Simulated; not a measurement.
# O6Bi2Ag2, PBE: a self-consistent calculation at fixed positions

Program: an electronic-structure code (development build), plane waves with its own PAW datasets. The cell matches entry 1509237 of the Crystallography Open Database, at 0.979 times its volume per atom.

## Input

Lengths are in Å, energies in eV and positions fractional. Keys for the starting density, mixing and convergence are left out.

```yaml
crystal:
  lattice:
    - [5.600318, 0.0, 0.0]
    - [-2.800159, 4.850019, 0.0]
    - [0.0, -3.233342, 5.333923]
  atoms:
    - { symbol: O, position: [0.5375, 0.479, 0.7815] }
    - { symbol: O, position: [0.3025, 0.84, 0.7815] }
    - { symbol: O, position: [0.9415, 0.244, 0.7815] }
    - { symbol: O, position: [0.4625, 0.521, 0.2185] }
    - { symbol: O, position: [0.6975, 0.16, 0.2185] }
    - { symbol: O, position: [0.0585, 0.756, 0.2185] }
    - { symbol: Bi, position: [0.3404, 0.6808, 0.0212] }
    - { symbol: Bi, position: [0.6596, 0.3192, 0.9788] }
    - { symbol: Ag, position: [0.1312, 0.2624, 0.3936] }
    - { symbol: Ag, position: [0.8688, 0.7376, 0.6064] }
kpoints:
  mp_grid: { grid: [4, 4, 4], shift: [0.0, 0.0, 0.5] }
magnetization:
  spin_polarized: false
scf:
  occupations: { method: cold, width: 0.0229 }
  lower_state_search: "off"
hamiltonian:
  pseudopotentials: { kind: paw }
  xc: pbe
basis:
  ecutwfc: 420
```

## Result

- Free energy: -43369.1884 eV per cell, -4336.9188 eV per atom (its zero depends on the PAW datasets)
- Energy extrapolated to zero smearing: -43369.1886 eV per cell
- Valence electrons: 104
- k-points at the start of the run: 12
- Spin: not polarised

Electrons near each atom are the smooth valence density's integral over a sphere (radii in Å: O 0.95, Bi 1.40, Ag 1.40). The spheres may overlap, only waves up to 11 Å⁻¹ are summed, and the values aren't ionic charges.

| Atom | Electrons |
|---|---|
| O 1 | 5.65 |
| O 2 | 5.65 |
| O 3 | 5.65 |
| O 4 | 5.65 |
| O 5 | 5.65 |
| O 6 | 5.65 |
| Bi 7 | 13.21 |
| Bi 8 | 13.21 |
| Ag 9 | 17.87 |
| Ag 10 | 17.87 |

Long-wave Fourier components of the smooth valence density, as its integral over the cell times exp(-iG·r), in electrons:

| h k l | d, Å | Re | Im |
|---|---|---|---|
| 0 0 1 | 5.334 | 3.75 | 0.00 |
| 1 0 0 | 4.641 | 5.85 | 0.00 |
| 1 -1 0 | 4.641 | 5.85 | 0.00 |
| 0 1 -1 | 4.641 | 5.85 | 0.00 |
| 1 0 -1 | 4.147 | -15.2 | 0.00 |
| 1 -1 1 | 4.147 | -15.2 | 0.00 |
| 0 1 0 | 4.147 | -15.2 | 0.00 |
| 0 1 -2 | 3.086 | -33.3 | 0.00 |
| 1 0 1 | 3.086 | -33.3 | 0.00 |
| 1 -1 -1 | 3.086 | -33.3 | 0.00 |
| 2 -1 0 | 2.800 | 26.8 | 0.00 |
| 1 1 -1 | 2.800 | 26.8 | 0.00 |
| 1 -2 1 | 2.800 | 26.8 | 0.00 |
| 1 0 -2 | 2.671 | -15.3 | 0.00 |

This state isn't known to be the ground state.
